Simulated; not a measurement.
# S4Cr2Cu2, PBE: a self-consistent calculation at fixed positions

Program: an electronic-structure code (development build), plane waves with its own PAW datasets. The cell is a known structure type with other elements put in, at an estimated volume. It was generated, and needn't be a real material.

## Input

Lengths are in Å, energies in eV and positions fractional. Keys for the starting density, mixing and convergence are left out.

```yaml
crystal:
  lattice:
    - [0.0, 5.30939635, 0.0]
    - [5.30939635, 0.0, 0.0]
    - [2.65469818, 2.65469818, -5.20744666]
  atoms:
    - { symbol: S, position: [0.375, 0.395, 0.75] }
    - { symbol: S, position: [0.605, 0.125, 0.25] }
    - { symbol: S, position: [0.875, 0.855, 0.75] }
    - { symbol: S, position: [0.145, 0.625, 0.25] }
    - { symbol: Cr, position: [0.5, 0.5, 0.0], spin: 3, spin_axis: [1.0, 0.0, 0.0] }
    - { symbol: Cr, position: [0.25, 0.75, 0.5], spin: 3, spin_axis: [-0.5, 0.86602, 0.0] }
    - { symbol: Cu, position: [0.0, 0.0, 0.0], spin: 1, spin_axis: [-0.49999, -0.86603, 0.0] }
    - { symbol: Cu, position: [0.75, 0.25, 0.5], spin: 1, spin_axis: [1.0, 1.0e-05, 0.0] }
kpoints:
  mp_grid: { grid: [4, 4, 4], shift: [0.0, 0.0, 0.0] }
magnetization:
  noncollinear: true
  spin_orbit: false
scf:
  occupations: { method: fermi_dirac }
hamiltonian:
  pseudopotentials: { kind: paw }
  xc: pbe
basis:
  ecutwfc: 420
```

## Result

- Free energy: -23617.2610 eV per cell, -2952.1576 eV per atom (its zero depends on the PAW datasets)
- Energy extrapolated to zero smearing: -23617.1993 eV per cell
- Valence electrons: 90
- k-points at the start of the run: 14
- Spin: spinor wavefunctions
- Total spin moment of the cell: about (2.9, 5.2, 0.0) μB

Electrons near each atom are the smooth valence density's integral over a sphere (radii in Å: S 1.32, Cr 1.40, Cu 1.40). The spheres may overlap, only waves up to 11 Å⁻¹ are summed, and the values aren't ionic charges. The spin moments are the program's own, under a smooth weight round each atom that overlaps its neighbours', so an atom can show some of a neighbour's spin and they needn't add up to the total.

| Atom | Electrons | Spin moment (x, y, z), μB |
|---|---|---|
| S 1 | 5.57 | 0.03, 0.06, 0.00 |
| S 2 | 5.57 | 0.03, 0.06, 0.00 |
| S 3 | 5.57 | 0.03, 0.06, 0.00 |
| S 4 | 5.57 | 0.03, 0.06, 0.00 |
| Cr 5 | 13.73 | 1.25, 2.20, 0.00 |
| Cr 6 | 13.73 | 1.25, 2.20, 0.00 |
| Cu 7 | 18.62 | 0.00, 0.00, 0.00 |
| Cu 8 | 18.62 | 0.00, 0.00, 0.00 |

Long-wave Fourier components of the smooth valence density, as the integral over the cell of the density times exp(-iG·r), in electrons:

| h k l | d, Å | Re | Im |
|---|---|---|---|
| 0 1 0 | 4.730 | 4.47 | -4.47 |
| 0 1 1 | 4.730 | 4.47 | 4.47 |
| 1 0 0 | 4.730 | 4.47 | 4.47 |
| 1 0 1 | 4.730 | 4.47 | -4.47 |
| 1 1 2 | 3.045 | 48.1 | -10.7 |
| 1 1 0 | 3.045 | 48.1 | 10.7 |
| 1 -1 1 | 3.045 | 48.1 | 10.7 |
| 1 -1 -1 | 3.045 | 48.1 | -10.7 |
| 0 1 2 | 2.906 | 5.65 | -5.65 |
| 0 1 -1 | 2.906 | 5.65 | 5.65 |
| 1 0 2 | 2.906 | 5.65 | 5.65 |
| 1 0 -1 | 2.906 | 5.65 | -5.65 |
| 0 2 1 | 2.655 | 36.5 | 0.00 |
| 2 0 1 | 2.655 | 36.5 | 0.00 |

This state isn't known to be the ground state.
